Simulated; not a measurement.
# In2Co3Se2, PBE: a self-consistent calculation at fixed positions

Program: an electronic-structure code (development build), plane waves with its own PAW datasets. The cell is a known structure type with other elements put in, then strained and with its atoms displaced. It was generated, and needn't be a real material.

## Input

Lengths are in Å, energies in eV and positions fractional. Keys for the starting density, mixing and convergence are left out.

```yaml
crystal:
  lattice:
    - [-0.005202, -3.328166, 4.641244]
    - [2.636633, -1.534689, -4.481131]
    - [2.995273, 1.54278, 4.480216]
  atoms:
    - { symbol: In, position: [0.027313, 0.035179, 0.014126] }
    - { symbol: Co, position: [0.969631, 0.490659, 0.516013] }
    - { symbol: Co, position: [0.498135, 0.986603, 0.50875] }
    - { symbol: Co, position: [0.006559, 0.011196, 0.497267] }
    - { symbol: Se, position: [0.776126, 0.31905, 0.816194] }
    - { symbol: Se, position: [0.267984, 0.785974, 0.20907] }
    - { symbol: In, position: [0.471154, 0.506806, 0.515698] }
kpoints:
  mp_grid: { grid: [4, 4, 4], shift: [0.5, 0.0, 0.0] }
magnetization:
  spin_polarized: false
scf:
  occupations: { method: fermi_dirac }
  lower_state_search: "off"
hamiltonian:
  pseudopotentials: { kind: paw }
  xc: pbe
basis:
  ecutwfc: 420
```

## Result

- Free energy: -37511.1927 eV per cell, -5358.7418 eV per atom (its zero depends on the PAW datasets)
- Energy extrapolated to zero smearing: -37511.0976 eV per cell
- Valence electrons: 109
- k-points at the start of the run: 32
- Spin: not polarised

Electrons near each atom are the smooth valence density's integral over a sphere (radii in Å: In 1.40, Co 1.39, Se 1.40). The spheres may overlap, only waves up to 11 Å⁻¹ are summed, and the values aren't ionic charges.

| Atom | Electrons |
|---|---|
| In 1 | 11.38 |
| Co 2 | 17.52 |
| Co 3 | 16.90 |
| Co 4 | 17.41 |
| Se 5 | 15.90 |
| Se 6 | 15.71 |
| In 7 | 11.45 |

Long-wave Fourier components of the smooth valence density, as its integral over the cell times exp(-iG·r), in electrons:

| h k l | d, Å | Re | Im |
|---|---|---|---|
| 1 0 0 | 4.655 | 15.3 | -1.57 |
| 0 0 1 | 4.655 | -35.7 | 1.44 |
| 1 -1 1 | 4.529 | 8.01 | -4.49 |
| 0 1 0 | 4.446 | 11.8 | -1.49 |
| 1 -1 0 | 4.008 | -20.5 | -2.69 |
| 1 0 1 | 4.006 | -19.1 | 1.93 |
| 0 1 -1 | 3.861 | -19.4 | 6.84 |
| 1 0 -1 | 2.860 | 22.3 | -1.76 |
| 2 -1 1 | 2.854 | 21.5 | 4.18 |
| 0 1 1 | 2.813 | 18.9 | -10.9 |
| 1 -1 2 | 2.800 | 19.3 | 3.76 |
| 1 1 0 | 2.761 | 19.8 | -16.5 |
| 1 -2 1 | 2.708 | 19.3 | 7.43 |
| 2 -1 0 | 2.453 | 13.3 | -7.61 |

This state isn't known to be the ground state.
